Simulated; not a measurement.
# FeF6Rb2Na, a composed functional: a self-consistent calculation at fixed positions

Program: an electronic-structure code (development build), plane waves with its own PAW datasets. The cell is strained, with displaced atoms. It was generated, and needn't be a real material.

## Input

Lengths are in Å, energies in eV and positions fractional. Keys for the starting density, mixing and convergence are left out.

```yaml
crystal:
  lattice:
    - [0.115497, 4.122748, 4.141791]
    - [4.390002, -0.142681, 4.399969]
    - [4.247386, 4.23831, -6.5e-05]
  atoms:
    - { symbol: Fe, position: [0.000175, 0.01053, 0.022803] }
    - { symbol: F, position: [0.77911, 0.21672, 0.248034] }
    - { symbol: F, position: [0.214024, 0.734071, 0.240378] }
    - { symbol: F, position: [0.214257, 0.755422, 0.753209] }
    - { symbol: F, position: [0.802875, 0.209203, 0.770604] }
    - { symbol: F, position: [0.258142, 0.240365, 0.767757] }
    - { symbol: F, position: [0.764286, 0.784418, 0.230201] }
    - { symbol: Rb, position: [0.246122, 0.297169, 0.21903] }
    - { symbol: Rb, position: [0.765722, 0.727394, 0.775104] }
    - { symbol: Na, position: [0.518311, 0.460627, 0.449086] }
kpoints:
  mp_grid: { grid: [4, 4, 4], shift: [0.5, 0.0, 0.5] }
magnetization:
  spin_polarized: false
scf:
  occupations: { method: fermi_dirac }
  lower_state_search: "off"
hamiltonian:
  pseudopotentials: { kind: paw }
  xc: { exchange: { pbe: 0.31, rpbe: 0.69 }, correlation: pbe }
basis:
  ecutwfc: 420
```

## Result

- Free energy: -17381.4107 eV per cell, -1738.1411 eV per atom (its zero depends on the PAW datasets)
- Energy extrapolated to zero smearing: -17381.2782 eV per cell
- Valence electrons: 85
- k-points at the start of the run: 32
- Spin: not polarised

Electrons near each atom are the smooth valence density's integral over a sphere (radii in Å: Fe 1.40, F 0.96, Rb 1.40, Na 1.40). The spheres may overlap, only waves up to 11 Å⁻¹ are summed, and the values aren't ionic charges.

| Atom | Electrons |
|---|---|
| Fe 1 | 16.10 |
| F 2 | 6.76 |
| F 3 | 6.73 |
| F 4 | 6.66 |
| F 5 | 6.69 |
| F 6 | 6.69 |
| F 7 | 6.68 |
| Rb 8 | 7.49 |
| Rb 9 | 7.49 |
| Na 10 | 8.71 |

Long-wave Fourier components of the smooth valence density, as its integral over the cell times exp(-iG·r), in electrons:

| h k l | d, Å | Re | Im |
|---|---|---|---|
| 0 1 0 | 5.128 | 7.69 | -2.34 |
| 0 0 1 | 4.906 | 11.3 | -4.23 |
| 1 1 1 | 4.905 | 9.52 | -5.90 |
| 1 0 0 | 4.731 | 13.0 | 0.59 |
| 1 1 0 | 4.259 | 21.2 | 6.20 |
| 0 1 1 | 4.255 | 19.9 | 1.82 |
| 1 0 1 | 4.246 | 22.0 | 0.32 |
| 1 2 1 | 3.105 | 13.3 | 2.93 |
| 0 1 -1 | 3.102 | 15.6 | -0.77 |
| 1 -1 0 | 3.011 | 16.0 | 1.87 |
| 1 1 2 | 3.000 | 13.2 | -3.06 |
| 1 0 -1 | 2.924 | 14.3 | -1.25 |
| 2 1 1 | 2.920 | 15.7 | 2.09 |
| 1 2 0 | 2.657 | 3.33 | -3.84 |

This state isn't known to be the ground state.
